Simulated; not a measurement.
# Cl2F8O4Si2, r2SCAN: a self-consistent calculation at fixed positions

Program: an electronic-structure code (development build), plane waves with its own PAW datasets. The cell is a known structure type with other elements put in, at an estimated volume. It was generated, and needn't be a real material.

## Input

Lengths are in Å, energies in eV and positions fractional. Keys for the starting density, mixing and convergence are left out.

```yaml
crystal:
  lattice:
    - [2.819362, 4.414379, 0.0]
    - [2.819362, -4.414379, 0.0]
    - [1.358736, 0.0, -9.655716]
  atoms:
    - { symbol: Cl, position: [0.92648, 0.07352, 0.75] }
    - { symbol: Cl, position: [0.07352, 0.92648, 0.25] }
    - { symbol: F, position: [0.3201, 0.2103, 0.9374] }
    - { symbol: F, position: [0.2103, 0.3201, 0.4374] }
    - { symbol: O, position: [0.7258, 0.1248, 0.6763] }
    - { symbol: O, position: [0.1248, 0.7258, 0.1763] }
    - { symbol: F, position: [0.5768, 0.6928, 0.9422] }
    - { symbol: F, position: [0.6928, 0.5768, 0.4422] }
    - { symbol: F, position: [0.5215, 0.3769, 0.131] }
    - { symbol: F, position: [0.3769, 0.5215, 0.631] }
    - { symbol: F, position: [0.8051, 0.4045, 0.932] }
    - { symbol: F, position: [0.4045, 0.8051, 0.432] }
    - { symbol: Si, position: [0.5559, 0.4209, 0.9848] }
    - { symbol: Si, position: [0.4209, 0.5559, 0.4848] }
    - { symbol: O, position: [0.0379, 0.8867, 0.701] }
    - { symbol: O, position: [0.8867, 0.0379, 0.201] }
kpoints:
  mp_grid: { grid: [4, 4, 2], shift: [0.0, 0.0, 0.0] }
magnetization:
  spin_polarized: false
scf:
  occupations: { method: fermi_dirac }
  lower_state_search: "off"
hamiltonian:
  pseudopotentials: { kind: paw }
  xc: r2scan
basis:
  ecutwfc: 500
```

## Result

- Free energy: -12189.4130 eV per cell, -761.8383 eV per atom (its zero depends on the PAW datasets)
- Energy extrapolated to zero smearing: -12189.2784 eV per cell
- Valence electrons: 102
- k-points at the start of the run: 14
- Spin: not polarised

Electrons near each atom are the smooth valence density's integral over a sphere (radii in Å: Cl 1.28, F 0.96, O 0.95, Si 1.40). The spheres may overlap, only waves up to 11 Å⁻¹ are summed, and the values aren't ionic charges.

| Atom | Electrons |
|---|---|
| Cl 1 | 8.55 |
| Cl 2 | 8.55 |
| F 3 | 6.98 |
| F 4 | 6.98 |
| O 5 | 5.94 |
| O 6 | 5.94 |
| F 7 | 6.98 |
| F 8 | 6.98 |
| F 9 | 6.97 |
| F 10 | 6.97 |
| F 11 | 6.98 |
| F 12 | 6.98 |
| Si 13 | 13.49 |
| Si 14 | 13.49 |
| O 15 | 5.93 |
| O 16 | 5.93 |

Long-wave Fourier components of the smooth valence density, as its integral over the cell times exp(-iG·r), in electrons:

| h k l | d, Å | Re | Im |
|---|---|---|---|
| 0 0 2 | 4.828 | 4.96 | 0.52 |
| 0 1 0 | 4.719 | -5.68 | -0.78 |
| 1 0 0 | 4.719 | -5.68 | -0.78 |
| 0 1 1 | 4.452 | 7.01 | -7.33 |
| 1 0 1 | 4.452 | -7.01 | 7.33 |
| 1 -1 0 | 4.414 | 22.3 | 0.00 |
| 0 1 -1 | 4.056 | -6.66 | -9.89 |
| 1 0 -1 | 4.056 | 6.66 | 9.89 |
| 1 -1 1 | 4.015 | -8.24 | -15.2 |
| 1 -1 -1 | 4.015 | 8.24 | -15.2 |
| 0 1 2 | 3.593 | -25.7 | -7.59 |
| 1 0 2 | 3.593 | -25.7 | -7.59 |
| 1 -1 2 | 3.258 | 3.33 | 1.13 |
| 1 -1 -2 | 3.258 | 3.33 | -1.13 |

This state isn't known to be the ground state.
